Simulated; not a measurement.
# SrF2, HSE06: a self-consistent calculation at fixed positions

Program: an electronic-structure code (development build), plane waves with its own PAW datasets. The system is an isolated atom, molecule or cluster in a periodic box.

## Input

Lengths are in Å, energies in eV and positions fractional. Keys for the starting density, mixing and convergence are left out.

```yaml
crystal:
  lattice:
    - [15.122762, 0.0, 0.0]
    - [0.0, 15.122762, 0.0]
    - [0.0, 0.0, 15.122762]
  atoms:
    - { symbol: Sr, position: [0.5, 0.5, 0.5] }
    - { symbol: F, position: [0.5, 0.5, 0.672158863] }
    - { symbol: F, position: [0.5, 0.5, 0.327841137] }
kpoints:
  mp_grid: { grid: [1, 1, 1], shift: [0, 0, 0] }
magnetization:
  spin_polarized: false
scf:
  occupations: { method: fermi_dirac }
hamiltonian:
  pseudopotentials: { kind: paw }
  xc: hse06
basis:
  ecutwfc: 420
```

## Result

- Free energy: -5163.7116 eV per cell, -1721.2372 eV per atom (its zero depends on the PAW datasets)
- Valence electrons: 24
- k-points at the start of the run: 1
- Spin: not polarised

Electrons near each atom are the smooth valence density's integral over a sphere (radii in Å: Sr 1.40, F 0.96). The spheres may overlap, only waves up to 11 Å⁻¹ are summed, and the values aren't ionic charges.

| Atom | Electrons |
|---|---|
| Sr 1 | 7.84 |
| F 2 | 6.65 |
| F 3 | 6.65 |

Long-wave Fourier components of the smooth valence density, as its integral over the cell times exp(-iG·r), in electrons:

| h k l | d, Å | Re | Im |
|---|---|---|---|
| 0 0 1 | 15.123 | -15.5 | 0.00 |
| 0 1 0 | 15.123 | -23.6 | 0.00 |
| 1 0 0 | 15.123 | -23.6 | 0.00 |
| 0 1 1 | 10.693 | 15.2 | 0.00 |
| 0 1 -1 | 10.693 | 15.2 | 0.00 |
| 1 0 1 | 10.693 | 15.2 | 0.00 |
| 1 0 -1 | 10.693 | 15.2 | 0.00 |
| 1 1 0 | 10.693 | 23.2 | 0.00 |
| 1 -1 0 | 10.693 | 23.2 | 0.00 |
| 1 1 1 | 8.731 | -14.9 | 0.00 |
| 1 1 -1 | 8.731 | -14.9 | 0.00 |
| 1 -1 1 | 8.731 | -14.9 | 0.00 |
| 1 -1 -1 | 8.731 | -14.9 | 0.00 |
| 0 0 2 | 7.561 | -0.56 | 0.00 |

This state isn't known to be the ground state.
